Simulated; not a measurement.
# Pb2Ti2O6, PBE +U: a self-consistent calculation at fixed positions

Program: an electronic-structure code (development build), plane waves with its own PAW datasets. The cell matches entry 9011191 of the Crystallography Open Database, at 0.967 times its volume per atom.

## Input

Lengths are in Å, energies in eV and positions fractional. Keys for the starting density, mixing and convergence are left out.

```yaml
crystal:
  lattice:
    - [3.85573628, 0.0, 4.12076253]
    - [0.0, 3.85573628, 0.0]
    - [3.85573628, 0.0, -4.12076253]
  atoms:
    - { symbol: Pb, position: [0.0, 0.0, 0.0] }
    - { symbol: Pb, position: [0.5, 0.0, 0.5] }
    - { symbol: Ti, position: [0.0205, 0.5, 0.4795] }
    - { symbol: Ti, position: [0.5205, 0.5, 0.9795] }
    - { symbol: O, position: [0.3074, 0.5, 0.1926] }
    - { symbol: O, position: [0.8074, 0.5, 0.6926] }
    - { symbol: O, position: [0.0604, 0.0, 0.4396] }
    - { symbol: O, position: [0.5604, 0.0, 0.9396] }
    - { symbol: O, position: [0.3104, 0.5, 0.6896] }
    - { symbol: O, position: [0.8104, 0.5, 0.1896] }
kpoints:
  mp_grid: { grid: [3, 5, 3], shift: [0.0, 0.0, 0.0] }
magnetization:
  spin_polarized: false
scf:
  occupations: { method: tetrahedron }
hamiltonian:
  pseudopotentials: { kind: paw }
  xc: pbe
  hubbard:
    projectors: all-electron-ortho-atomic
    sites: [{ species: Ti, l: d, u_eff: 6.71 }]
basis:
  ecutwfc: 420
```

## Result

- Free energy: -32213.3722 eV per cell, -3221.3372 eV per atom (its zero depends on the PAW datasets)
- Valence electrons: 88
- k-points at the start of the run: 12
- Spin: not polarised

Electrons near each atom are the smooth valence density's integral over a sphere (radii in Å: Pb 1.40, Ti 1.40, O 0.95). The spheres may overlap, only waves up to 11 Å⁻¹ are summed, and the values aren't ionic charges.

| Atom | Electrons |
|---|---|
| Pb 1 | 11.89 |
| Pb 2 | 11.89 |
| Ti 3 | 12.06 |
| Ti 4 | 12.06 |
| O 5 | 5.75 |
| O 6 | 5.75 |
| O 7 | 5.77 |
| O 8 | 5.77 |
| O 9 | 5.77 |
| O 10 | 5.77 |

Eigenvalues of the Hubbard occupation matrices (for one spin):

- Ti 3 3d: 0.12 0.17 0.17 0.28 0.29
- Ti 4 3d: 0.12 0.17 0.17 0.28 0.29

Long-wave Fourier components of the smooth valence density, as its integral over the cell times exp(-iG·r), in electrons:

| h k l | d, Å | Re | Im |
|---|---|---|---|
| 1 0 -1 | 4.121 | -4.82 | 11.8 |
| 0 1 0 | 3.856 | -8.47 | 0.00 |
| 1 0 1 | 3.856 | -8.46 | 0.00 |
| 0 0 2 | 2.816 | 20.5 | -2.28 |
| 1 1 -1 | 2.816 | 20.5 | 2.28 |
| 1 -1 -1 | 2.816 | 20.5 | 2.28 |
| 2 0 0 | 2.816 | 20.5 | 2.28 |
| 1 1 1 | 2.726 | 18.0 | 0.00 |
| 1 -1 1 | 2.726 | 18.0 | 0.00 |
| 0 1 2 | 2.274 | 15.7 | 11.9 |
| 0 1 -2 | 2.274 | 15.7 | -11.9 |
| 2 1 0 | 2.274 | 15.7 | -11.9 |
| 2 -1 0 | 2.274 | 15.7 | -11.9 |
| 2 0 -2 | 2.060 | 19.0 | -24.0 |

This state isn't known to be the ground state.
